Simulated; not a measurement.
# Ag2Cl2, PBE: a self-consistent calculation at fixed positions

Program: an electronic-structure code (development build), plane waves with its own PAW datasets. The cell is strained, with displaced atoms. It was generated, and needn't be a real material.

## Input

Lengths are in Å, energies in eV and positions fractional. Keys for the starting density, mixing and convergence are left out.

```yaml
crystal:
  lattice:
    - [-2.790577, -0.005399, 2.755695]
    - [2.743678, -0.045977, 2.708796]
    - [-0.040578, 5.628859, -0.051377]
  atoms:
    - { symbol: Ag, position: [0.023189, 0.033253, 0.513665] }
    - { symbol: Ag, position: [0.487289, 0.489073, 0.991332] }
    - { symbol: Cl, position: [0.999371, 0.990567, 0.002875] }
    - { symbol: Cl, position: [0.505748, 0.485311, 0.498214] }
kpoints:
  mp_grid: { grid: [5, 5, 3], shift: [0.0, 0.0, 0.5] }
magnetization:
  spin_polarized: false
scf:
  occupations: { method: fermi_dirac, width: 0.124 }
  lower_state_search: "off"
hamiltonian:
  pseudopotentials: { kind: paw }
  xc: pbe
basis:
  ecutwfc: 420
```

## Result

- Free energy: -17341.7353 eV per cell, -4335.4338 eV per atom (its zero depends on the PAW datasets)
- Energy extrapolated to zero smearing: -17341.7348 eV per cell
- Valence electrons: 52
- k-points at the start of the run: 38
- Spin: not polarised

Electrons near each atom are the smooth valence density's integral over a sphere (radii in Å: Ag 1.40, Cl 1.28). The spheres may overlap, only waves up to 11 Å⁻¹ are summed, and the values aren't ionic charges.

| Atom | Electrons |
|---|---|
| Ag 1 | 17.88 |
| Ag 2 | 17.86 |
| Cl 3 | 6.20 |
| Cl 4 | 6.21 |

Long-wave Fourier components of the smooth valence density, as its integral over the cell times exp(-iG·r), in electrons:

| h k l | d, Å | Re | Im |
|---|---|---|---|
| 0 0 1 | 5.628 | 0.04 | 2.17 |
| 1 0 0 | 3.922 | -0.11 | -3.14 |
| 0 1 0 | 3.854 | -0.27 | -4.20 |
| 1 0 -1 | 3.222 | -18.9 | 0.36 |
| 0 1 -1 | 3.216 | -18.8 | 2.06 |
| 1 0 1 | 3.213 | -18.4 | 1.12 |
| 0 1 1 | 3.146 | -18.1 | 2.74 |
| 0 0 2 | 2.814 | 30.2 | -0.80 |
| 1 -1 0 | 2.767 | 30.0 | 0.33 |
| 1 1 0 | 2.732 | 28.8 | -2.00 |
| 1 -1 1 | 2.498 | -0.01 | 1.08 |
| 1 1 -1 | 2.476 | 0.34 | 3.99 |
| 1 -1 -1 | 2.468 | 0.14 | -1.83 |
| 1 1 1 | 2.439 | 0.80 | 6.66 |

This state isn't known to be the ground state.
